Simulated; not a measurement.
# Au4Yb4Mg4, r2SCAN: a self-consistent calculation at fixed positions

Program: an electronic-structure code (development build), plane waves with its own PAW datasets. The cell is a slab in vacuum. It was generated, and needn't be a real material.

## Input

Lengths are in Å, energies in eV and positions fractional. Keys for the starting density, mixing and convergence are left out.

```yaml
crystal:
  lattice:
    - [7.167367, 0.0, 0.0]
    - [0.00368, 4.342575, 0.0]
    - [0.0, 0.0, 24.98351408]
  atoms:
    - { symbol: Au, position: [0.280751, 0.123021, 0.48467616] }
    - { symbol: Au, position: [0.184902, 0.736747, 0.65977564] }
    - { symbol: Au, position: [0.72697, 0.331873, 0.41249586] }
    - { symbol: Au, position: [0.734237, 0.765028, 0.57923475] }
    - { symbol: Yb, position: [0.998305, 0.226889, 0.5910584] }
    - { symbol: Yb, position: [0.440688, 0.781736, 0.42010013] }
    - { symbol: Yb, position: [0.493132, 0.231849, 0.63746445] }
    - { symbol: Yb, position: [0.913934, 0.771558, 0.47585239] }
    - { symbol: Mg, position: [0.148723, 0.221236, 0.37821899] }
    - { symbol: Mg, position: [0.353823, 0.7646, 0.55384485] }
    - { symbol: Mg, position: [0.673103, 0.200682, 0.51206469] }
    - { symbol: Mg, position: [0.850331, 0.76798, 0.34022436] }
kpoints:
  mp_grid: { grid: [3, 4, 1], shift: [0.0, 0.5, 0.0] }
magnetization:
  spin_polarized: false
scf:
  occupations: { method: fermi_dirac }
  lower_state_search: standard
hamiltonian:
  pseudopotentials: { kind: paw }
  xc: r2scan
efield:
  axis: 3
  dipole_correction: true
basis:
  ecutwfc: 500
```

## Result

- Free energy: -115584.9133 eV per cell, -9632.0761 eV per atom (its zero depends on the PAW datasets)
- Energy extrapolated to zero smearing: -115584.6873 eV per cell
- Valence electrons: 212
- k-points at the start of the run: 6
- Spin: not polarised

Electrons near each atom are the smooth valence density's integral over a sphere (radii in Å: Au 1.40, Yb 1.40, Mg 1.40). The spheres may overlap, only waves up to 11 Å⁻¹ are summed, and the values aren't ionic charges.

| Atom | Electrons |
|---|---|
| Au 1 | 18.06 |
| Au 2 | 17.81 |
| Au 3 | 17.97 |
| Au 4 | 18.02 |
| Yb 5 | 22.05 |
| Yb 6 | 22.18 |
| Yb 7 | 21.98 |
| Yb 8 | 22.11 |
| Mg 9 | 8.83 |
| Mg 10 | 9.15 |
| Mg 11 | 9.25 |
| Mg 12 | 8.75 |

Long-wave Fourier components of the smooth valence density, as its integral over the cell times exp(-iG·r), in electrons:

| h k l | d, Å | Re | Im |
|---|---|---|---|
| 0 0 1 | 24.983 | -173 | 18.0 |
| 0 0 2 | 12.492 | 83.0 | -18.9 |
| 0 0 3 | 8.328 | 2.68 | 0.78 |
| 1 0 0 | 7.167 | -1.18 | 4.88 |
| 1 0 1 | 6.889 | 14.8 | -9.42 |
| 1 0 -1 | 6.889 | -12.8 | -6.45 |
| 0 0 4 | 6.246 | -42.3 | 22.1 |
| 1 0 2 | 6.217 | -11.1 | 9.58 |
| 1 0 -2 | 6.217 | 12.3 | 15.9 |
| 1 0 3 | 5.432 | -10.3 | 2.64 |
| 1 0 -3 | 5.432 | 0.59 | -24.6 |
| 0 0 5 | 4.997 | 34.8 | -33.0 |
| 1 0 4 | 4.709 | 31.0 | -22.4 |
| 1 0 -4 | 4.709 | -10.7 | 22.2 |

This state isn't known to be the ground state.
